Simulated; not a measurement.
# NiKCs2F6, PBE +U: a self-consistent calculation at fixed positions

Program: an electronic-structure code (development build), plane waves with its own PAW datasets. The cell is a known structure type with other elements put in, at an estimated volume. It was generated, and needn't be a real material.

## Input

Lengths are in Å, energies in eV and positions fractional. Keys for the starting density, mixing and convergence are left out.

```yaml
crystal:
  lattice:
    - [0.0, 4.58298106, 4.58298106]
    - [4.58298106, 0.0, 4.58298106]
    - [4.58298106, 4.58298106, 0.0]
  atoms:
    - { symbol: Ni, position: [0.0, 0.0, 0.0] }
    - { symbol: K, position: [0.5, 0.5, 0.5] }
    - { symbol: Cs, position: [0.25, 0.25, 0.25] }
    - { symbol: Cs, position: [0.75, 0.75, 0.75] }
    - { symbol: F, position: [0.213, 0.213, 0.787] }
    - { symbol: F, position: [0.787, 0.787, 0.213] }
    - { symbol: F, position: [0.787, 0.213, 0.213] }
    - { symbol: F, position: [0.213, 0.787, 0.787] }
    - { symbol: F, position: [0.213, 0.787, 0.213] }
    - { symbol: F, position: [0.787, 0.213, 0.787] }
kpoints:
  mp_grid: { grid: [4, 4, 4], shift: [0.0, 0.0, 0.0] }
magnetization:
  spin_polarized: false
scf:
  occupations: { method: fermi_dirac }
hamiltonian:
  pseudopotentials: { kind: paw }
  xc: pbe
  hubbard:
    projectors: all-electron-ortho-atomic
    sites: [{ species: Ni, l: d, u_eff: 4.91 }]
basis:
  ecutwfc: 420
```

## Result

- Free energy: -23573.8025 eV per cell, -2357.3803 eV per atom (its zero depends on the PAW datasets)
- Energy extrapolated to zero smearing: -23573.7113 eV per cell
- Valence electrons: 87
- k-points at the start of the run: 36 (the crystal's symmetry wasn't imposed)
- Spin: not polarised

Electrons near each atom are the smooth valence density's integral over a sphere (radii in Å: Ni 1.38, K 1.40, Cs 1.40, F 0.96). The spheres may overlap, only waves up to 11 Å⁻¹ are summed, and the values aren't ionic charges.

| Atom | Electrons |
|---|---|
| Ni 1 | 17.93 |
| K 2 | 7.85 |
| Cs 3 | 6.69 |
| Cs 4 | 6.69 |
| F 5 | 6.65 |
| F 6 | 6.65 |
| F 7 | 6.66 |
| F 8 | 6.66 |
| F 9 | 6.66 |
| F 10 | 6.66 |

Eigenvalues of the Hubbard occupation matrices (for one spin):

- Ni 1 3d: 0.39 0.67 1.00 1.00 1.00

Long-wave Fourier components of the smooth valence density, as its integral over the cell times exp(-iG·r), in electrons:

| h k l | d, Å | Re | Im |
|---|---|---|---|
| 0 0 1 | 5.292 | 17.9 | 0.00 |
| 0 1 0 | 5.292 | 17.9 | 0.00 |
| 1 0 0 | 5.292 | 17.9 | 0.00 |
| 1 1 1 | 5.292 | 17.9 | 0.00 |
| 0 1 1 | 4.583 | 25.5 | 0.00 |
| 1 0 1 | 4.583 | 25.5 | 0.00 |
| 1 1 0 | 4.583 | 25.6 | 0.00 |
| 0 1 -1 | 3.241 | 17.1 | 0.00 |
| 1 0 -1 | 3.241 | 17.1 | 0.00 |
| 1 1 2 | 3.241 | 17.0 | 0.00 |
| 1 2 1 | 3.241 | 17.1 | 0.00 |
| 1 -1 0 | 3.241 | 17.0 | 0.00 |
| 2 1 1 | 3.241 | 17.1 | 0.00 |
| 0 1 2 | 2.764 | 6.17 | 0.00 |

This state isn't known to be the ground state.
